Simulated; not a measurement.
# PGa, a composed functional: a self-consistent calculation at fixed positions

Program: an electronic-structure code (development build), plane waves with its own PAW datasets. The cell is a known structure type with other elements put in, at an estimated volume. It was generated, and needn't be a real material.

## Input

Lengths are in Å, energies in eV and positions fractional. Keys for the starting density, mixing and convergence are left out.

```yaml
crystal:
  lattice:
    - [0.0, 2.651282, 2.651282]
    - [2.651282, 0.0, 2.651282]
    - [2.651282, 2.651282, 0.0]
  atoms:
    - { symbol: P, position: [0.0, 0.0, 0.0] }
    - { symbol: Ga, position: [0.5, 0.5, 0.5] }
kpoints:
  mp_grid: { grid: [6, 6, 6], shift: [0.0, 0.0, 0.0] }
magnetization:
  spin_polarized: false
scf:
  occupations: { method: fermi_dirac, width: 0.0125 }
  lower_state_search: "off"
hamiltonian:
  pseudopotentials: { kind: paw }
  xc: { exchange: { b88: 0.1, pbe: 0.9 }, correlation: pbe }
basis:
  ecutwfc: 420
```

## Result

- Free energy: -4539.9780 eV per cell, -2269.9890 eV per atom (its zero depends on the PAW datasets)
- Energy extrapolated to zero smearing: -4539.9774 eV per cell
- Valence electrons: 18
- k-points at the start of the run: 16
- Spin: not polarised

Electrons near each atom are the smooth valence density's integral over a sphere (radii in Å: P 1.39, Ga 1.40). The spheres may overlap, only waves up to 11 Å⁻¹ are summed, and the values aren't ionic charges.

| Atom | Electrons |
|---|---|
| P 1 | 4.40 |
| Ga 2 | 11.94 |

Long-wave Fourier components of the smooth valence density, as its integral over the cell times exp(-iG·r), in electrons:

| h k l | d, Å | Re | Im |
|---|---|---|---|
| 0 0 1 | 3.061 | -7.28 | 0.00 |
| 0 1 0 | 3.061 | -7.28 | 0.00 |
| 1 0 0 | 3.061 | -7.28 | 0.00 |
| 1 1 1 | 3.061 | -7.28 | 0.00 |
| 0 1 1 | 2.651 | 9.66 | 0.00 |
| 1 0 1 | 2.651 | 9.66 | 0.00 |
| 1 1 0 | 2.651 | 9.66 | 0.00 |
| 0 1 -1 | 1.875 | 6.72 | 0.00 |
| 1 0 -1 | 1.875 | 6.72 | 0.00 |
| 1 1 2 | 1.875 | 6.72 | 0.00 |
| 1 2 1 | 1.875 | 6.72 | 0.00 |
| 1 -1 0 | 1.875 | 6.72 | 0.00 |
| 2 1 1 | 1.875 | 6.72 | 0.00 |
| 1 1 -1 | 1.599 | -5.87 | 0.00 |

This state isn't known to be the ground state.
